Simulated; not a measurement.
# Ge2Ni2Ce, r2SCAN: a self-consistent calculation at fixed positions

Program: an electronic-structure code (development build), plane waves with its own PAW datasets. The cell is a known structure type with other elements put in, at an estimated volume. It was generated, and needn't be a real material.

## Input

Lengths are in Å, energies in eV and positions fractional. Keys for the starting density, mixing and convergence are left out.

```yaml
crystal:
  lattice:
    - [0.0, 4.092497, 0.0]
    - [4.092497, 0.0, 0.0]
    - [2.046249, 2.046249, -4.858256]
  atoms:
    - { symbol: Ge, position: [0.371, 0.371, 0.258] }
    - { symbol: Ge, position: [0.629, 0.629, 0.742] }
    - { symbol: Ni, position: [0.75, 0.25, 0.5] }
    - { symbol: Ni, position: [0.25, 0.75, 0.5] }
    - { symbol: Ce, position: [0.0, 0.0, 0.0] }
kpoints:
  mp_grid: { grid: [5, 5, 4], shift: [0.5, 0.5, 0.5] }
magnetization:
  spin_polarized: false
scf:
  occupations: { method: fermi_dirac }
  lower_state_search: standard
hamiltonian:
  pseudopotentials: { kind: paw }
  xc: r2scan
basis:
  ecutwfc: 500
```

## Result

- Free energy: -26889.5340 eV per cell, -5377.9068 eV per atom (its zero depends on the PAW datasets)
- Energy extrapolated to zero smearing: -26889.4321 eV per cell
- Valence electrons: 76
- k-points at the start of the run: 30
- Spin: not polarised

Electrons near each atom are the smooth valence density's integral over a sphere (radii in Å: Ge 1.40, Ni 1.38, Ce 1.40). The spheres may overlap, only waves up to 11 Å⁻¹ are summed, and the values aren't ionic charges.

| Atom | Electrons |
|---|---|
| Ge 1 | 13.30 |
| Ge 2 | 13.30 |
| Ni 3 | 17.81 |
| Ni 4 | 17.81 |
| Ce 5 | 9.41 |

Long-wave Fourier components of the smooth valence density, as its integral over the cell times exp(-iG·r), in electrons:

| h k l | d, Å | Re | Im |
|---|---|---|---|
| 0 0 1 | 4.858 | -25.3 | 0.00 |
| 0 1 0 | 3.772 | -8.73 | 0.00 |
| 0 1 1 | 3.772 | -8.73 | 0.00 |
| 1 0 0 | 3.772 | -8.73 | 0.00 |
| 1 0 1 | 3.772 | -8.73 | 0.00 |
| 1 1 1 | 2.894 | -3.73 | 0.00 |
| 1 -1 0 | 2.894 | -3.73 | 0.00 |
| 0 1 2 | 2.540 | 16.5 | 0.00 |
| 0 1 -1 | 2.540 | 16.5 | 0.00 |
| 1 0 2 | 2.540 | 16.5 | 0.00 |
| 1 0 -1 | 2.540 | 16.5 | 0.00 |
| 1 -1 1 | 2.486 | 26.7 | 0.00 |
| 1 -1 -1 | 2.486 | 26.7 | 0.00 |
| 1 1 0 | 2.486 | 26.7 | 0.00 |

This state isn't known to be the ground state.
